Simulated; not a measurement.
# PbI6, PBE: a self-consistent calculation at fixed positions

Program: an electronic-structure code (development build), plane waves with its own PAW datasets. The system is an isolated atom, molecule or cluster in a periodic box.

## Input

Lengths are in Å, energies in eV and positions fractional. Keys for the starting density, mixing and convergence are left out.

```yaml
crystal:
  lattice:
    - [16.583164, 0.0, 0.0]
    - [0.0, 16.354952, 0.0]
    - [0.0, 0.0, 16.459542]
  atoms:
    - { symbol: Pb, position: [0.502443916, 0.493793026, 0.505649635] }
    - { symbol: I, position: [0.665722977, 0.524054519, 0.507592312] }
    - { symbol: I, position: [0.474011928, 0.661058584, 0.451849703] }
    - { symbol: I, position: [0.334277023, 0.468737613, 0.498269928] }
    - { symbol: I, position: [0.52769499, 0.338941416, 0.547312715] }
    - { symbol: I, position: [0.48541405, 0.54432124, 0.663212351] }
    - { symbol: I, position: [0.512998162, 0.457148162, 0.336787649] }
kpoints:
  mp_grid: { grid: [1, 1, 1], shift: [0.0, 0.0, 0.0] }
magnetization:
  spin_polarized: false
scf:
  occupations: { method: fermi_dirac }
  lower_state_search: "off"
hamiltonian:
  pseudopotentials: { kind: paw }
  xc: pbe
basis:
  ecutwfc: 420
```

## Result

- Free energy: -56982.1218 eV per cell, -8140.3031 eV per atom (its zero depends on the PAW datasets)
- Energy extrapolated to zero smearing: -56981.9194 eV per cell
- Valence electrons: 116
- k-points at the start of the run: 1
- Spin: not polarised

Electrons near each atom are the smooth valence density's integral over a sphere (radii in Å: Pb 1.40, I 1.40). The spheres may overlap, only waves up to 11 Å⁻¹ are summed, and the values aren't ionic charges.

| Atom | Electrons |
|---|---|
| Pb 1 | 12.14 |
| I 2 | 15.05 |
| I 3 | 15.00 |
| I 4 | 15.03 |
| I 5 | 15.09 |
| I 6 | 15.06 |
| I 7 | 15.02 |

Long-wave Fourier components of the smooth valence density, as its integral over the cell times exp(-iG·r), in electrons:

| h k l | d, Å | Re | Im |
|---|---|---|---|
| 1 0 0 | 16.583 | -96.4 | 0.21 |
| 0 0 1 | 16.459 | -95.9 | 1.00 |
| 0 1 0 | 16.355 | -96.1 | -1.11 |
| 1 0 1 | 11.682 | 77.2 | -0.92 |
| 1 0 -1 | 11.682 | 77.3 | 0.40 |
| 1 1 0 | 11.645 | 78.3 | 0.46 |
| 1 -1 0 | 11.645 | 77.2 | -0.95 |
| 0 1 1 | 11.601 | 78.6 | 0.20 |
| 0 1 -1 | 11.601 | 77.6 | 2.16 |
| 1 1 1 | 9.506 | -61.7 | 0.18 |
| 1 1 -1 | 9.506 | -59.5 | -1.14 |
| 1 -1 1 | 9.506 | -60.8 | 1.72 |
| 1 -1 -1 | 9.506 | -60.5 | 0.42 |
| 2 0 0 | 8.292 | 57.6 | -0.39 |

This state isn't known to be the ground state.
